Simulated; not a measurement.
# CrRb2F6, a composed functional: a self-consistent calculation at fixed positions

Program: an electronic-structure code (development build), plane waves with its own PAW datasets. The cell matches entry 1541454 of the Crystallography Open Database, at 1.013 times its volume per atom.

## Input

Lengths are in Å, energies in eV and positions fractional. Keys for the starting density, mixing and convergence are left out.

```yaml
crystal:
  lattice:
    - [0.0, 4.280296, 4.280296]
    - [4.280296, 0.0, 4.280296]
    - [4.280296, 4.280296, 0.0]
  atoms:
    - { symbol: Cr, position: [0.0, 0.0, 0.0] }
    - { symbol: Rb, position: [0.25, 0.25, 0.25] }
    - { symbol: Rb, position: [0.75, 0.75, 0.75] }
    - { symbol: F, position: [0.798, 0.202, 0.202] }
    - { symbol: F, position: [0.202, 0.798, 0.202] }
    - { symbol: F, position: [0.202, 0.798, 0.798] }
    - { symbol: F, position: [0.798, 0.202, 0.798] }
    - { symbol: F, position: [0.202, 0.202, 0.798] }
    - { symbol: F, position: [0.798, 0.798, 0.202] }
kpoints:
  mp_grid: { grid: [4, 4, 4], shift: [0.0, 0.0, 0.0] }
magnetization:
  spin_polarized: false
scf:
  occupations: { method: tetrahedron }
  lower_state_search: "off"
hamiltonian:
  pseudopotentials: { kind: paw }
  xc: { exchange: b88, correlation: pbe }
basis:
  ecutwfc: 420
```

## Result

- Free energy: -14809.1857 eV per cell, -1645.4651 eV per atom (its zero depends on the PAW datasets)
- Valence electrons: 74
- k-points at the start of the run: 8
- Spin: not polarised

Electrons near each atom are the smooth valence density's integral over a sphere (radii in Å: Cr 1.40, Rb 1.40, F 0.96). The spheres may overlap, only waves up to 11 Å⁻¹ are summed, and the values aren't ionic charges.

| Atom | Electrons |
|---|---|
| Cr 1 | 17.19 |
| Rb 2 | 7.46 |
| Rb 3 | 7.46 |
| F 4 | 6.78 |
| F 5 | 6.78 |
| F 6 | 6.78 |
| F 7 | 6.78 |
| F 8 | 6.78 |
| F 9 | 6.78 |

Long-wave Fourier components of the smooth valence density, as its integral over the cell times exp(-iG·r), in electrons:

| h k l | d, Å | Re | Im |
|---|---|---|---|
| 0 0 1 | 4.942 | 23.0 | 0.00 |
| 0 1 0 | 4.942 | 23.0 | 0.00 |
| 1 0 0 | 4.942 | 23.0 | 0.00 |
| 1 1 1 | 4.942 | 23.0 | 0.00 |
| 0 1 1 | 4.280 | 14.0 | 0.00 |
| 1 0 1 | 4.280 | 14.0 | 0.00 |
| 1 1 0 | 4.280 | 14.0 | 0.00 |
| 0 1 -1 | 3.027 | 10.5 | 0.00 |
| 1 0 -1 | 3.027 | 10.5 | 0.00 |
| 1 1 2 | 3.027 | 10.5 | 0.00 |
| 1 2 1 | 3.027 | 10.5 | 0.00 |
| 1 -1 0 | 3.027 | 10.5 | 0.00 |
| 2 1 1 | 3.027 | 10.5 | 0.00 |
| 1 1 -1 | 2.581 | 6.33 | 0.00 |

This state isn't known to be the ground state.
